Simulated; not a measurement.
# Ru4Th2, PBE with spin-orbit coupling: a self-consistent calculation at fixed positions

Program: an electronic-structure code (development build), plane waves with its own PAW datasets. The cell is a known structure type with other elements put in, then strained and with its atoms displaced. It was generated, and needn't be a real material.

## Input

Lengths are in Å, energies in eV and positions fractional. Keys for the starting density, mixing and convergence are left out.

```yaml
crystal:
  lattice:
    - [0.052968, 3.862447, 3.868874]
    - [3.848523, 0.040855, 3.880987]
    - [3.803648, 3.829685, 0.08573]
  atoms:
    - { symbol: Ru, position: [0.595601, 0.622771, 0.641044] }
    - { symbol: Ru, position: [0.109963, 0.625014, 0.617191] }
    - { symbol: Ru, position: [0.634418, 0.615693, 0.124996] }
    - { symbol: Ru, position: [0.610215, 0.116719, 0.656983] }
    - { symbol: Th, position: [0.988134, 0.001322, 0.015462] }
    - { symbol: Th, position: [0.237644, 0.237839, 0.260184] }
kpoints:
  mp_grid: { grid: [4, 4, 4], shift: [0.0, 0.0, 0.5] }
magnetization:
  noncollinear: true
  spin_orbit: true
scf:
  occupations: { method: fermi_dirac }
hamiltonian:
  pseudopotentials: { kind: paw_fr }
  xc: pbe
basis:
  ecutwfc: 420
```

## Result

- Free energy: -50136.8604 eV per cell, -8356.1434 eV per atom (its zero depends on the PAW datasets)
- Energy extrapolated to zero smearing: -50136.7486 eV per cell
- Valence electrons: 88
- k-points at the start of the run: 32
- Spin: spinor wavefunctions, with every site's spin moment under 0.01 μB

Electrons near each atom are the smooth valence density's integral over a sphere (radii in Å: Ru 1.40, Th 1.40). The spheres may overlap, only waves up to 11 Å⁻¹ are summed, and the values aren't ionic charges.

| Atom | Electrons |
|---|---|
| Ru 1 | 15.27 |
| Ru 2 | 15.29 |
| Ru 3 | 15.30 |
| Ru 4 | 15.30 |
| Th 5 | 8.71 |
| Th 6 | 8.71 |

Long-wave Fourier components of the smooth valence density, as its integral over the cell times exp(-iG·r), in electrons:

| h k l | d, Å | Re | Im |
|---|---|---|---|
| 1 1 1 | 4.479 | -11.5 | -10.9 |
| 0 1 0 | 4.416 | -10.5 | 10.6 |
| 1 0 0 | 4.396 | -11.2 | 10.1 |
| 0 0 1 | 4.347 | -8.85 | 12.2 |
| 1 1 0 | 3.831 | -0.43 | -0.46 |
| 1 0 1 | 3.825 | -1.26 | -0.26 |
| 0 1 1 | 3.799 | 0.58 | -0.79 |
| 2 1 1 | 2.733 | 6.62 | -4.14 |
| 1 2 1 | 2.732 | 5.98 | 1.21 |
| 1 1 2 | 2.698 | 5.40 | -0.83 |
| 1 -1 0 | 2.693 | 5.69 | -0.48 |
| 0 1 -1 | 2.681 | 5.96 | -1.45 |
| 1 0 -1 | 2.663 | 4.91 | 5.93 |
| 2 2 1 | 2.337 | 15.6 | -8.60 |

This state isn't known to be the ground state.
